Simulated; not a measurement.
# Sc3OsC4, PBEsol with spin-orbit coupling: a self-consistent calculation at fixed positions

Program: an electronic-structure code (development build), plane waves with its own PAW datasets. The cell matches entry 4302611 of the Crystallography Open Database, at 1.020 times its volume per atom.

## Input

Lengths are in Å, energies in eV and positions fractional. Keys for the starting density, mixing and convergence are left out.

```yaml
crystal:
  lattice:
    - [0.0, 4.50864, 0.0]
    - [3.348818, 0.0, 0.0]
    - [1.674409, 2.25432, -6.218831]
  atoms:
    - { symbol: Sc, position: [0.5, 0.0, 0.0] }
    - { symbol: Sc, position: [0.19096, 0.19096, 0.61808] }
    - { symbol: Sc, position: [0.80904, 0.80904, 0.38192] }
    - { symbol: Os, position: [0.0, 0.5, 0.0] }
    - { symbol: C, position: [0.53279, 0.37139, 0.25722] }
    - { symbol: C, position: [0.20999, 0.37139, 0.25722] }
    - { symbol: C, position: [0.46721, 0.62861, 0.74278] }
    - { symbol: C, position: [0.79001, 0.62861, 0.74278] }
kpoints:
  mp_grid: { grid: [4, 6, 3], shift: [0.5, 0.0, 0.5] }
magnetization:
  noncollinear: true
  spin_orbit: true
scf:
  occupations: { method: fermi_dirac }
hamiltonian:
  pseudopotentials: { kind: paw_fr }
  xc: pbesol
basis:
  ecutwfc: 420
```

## Result

- Free energy: -18604.7964 eV per cell, -2325.5996 eV per atom (its zero depends on the PAW datasets)
- Energy extrapolated to zero smearing: -18604.7515 eV per cell
- Valence electrons: 65
- k-points at the start of the run: 36
- Spin: spinor wavefunctions, with every site's spin moment under 0.01 μB

Electrons near each atom are the smooth valence density's integral over a sphere (radii in Å: Sc 1.40, Os 1.40, C 1.06). The spheres may overlap, only waves up to 11 Å⁻¹ are summed, and the values aren't ionic charges.

| Atom | Electrons |
|---|---|
| Sc 1 | 10.01 |
| Sc 2 | 9.87 |
| Sc 3 | 9.87 |
| Os 4 | 15.09 |
| C 5 | 4.09 |
| C 6 | 4.09 |
| C 7 | 4.09 |
| C 8 | 4.09 |

Long-wave Fourier components of the smooth valence density, as its integral over the cell times exp(-iG·r), in electrons:

| h k l | d, Å | Re | Im |
|---|---|---|---|
| 0 0 1 | 6.219 | 8.77 | 0.00 |
| 1 0 0 | 4.239 | 5.26 | 0.00 |
| 1 0 1 | 4.239 | 5.26 | 0.00 |
| 0 1 0 | 3.234 | -5.04 | 0.00 |
| 0 1 1 | 3.234 | -5.04 | 0.00 |
| 0 0 2 | 3.109 | 7.49 | 0.00 |
| 1 0 2 | 3.052 | -5.03 | 0.00 |
| 1 0 -1 | 3.052 | -5.03 | 0.00 |
| 1 1 1 | 2.688 | 2.17 | 0.00 |
| 1 -1 0 | 2.688 | 2.17 | 0.00 |
| 0 1 2 | 2.605 | -5.99 | 0.00 |
| 0 1 -1 | 2.605 | -5.99 | 0.00 |
| 1 1 0 | 2.468 | -20.4 | 0.00 |
| 1 1 2 | 2.468 | -20.4 | 0.00 |

This state isn't known to be the ground state.
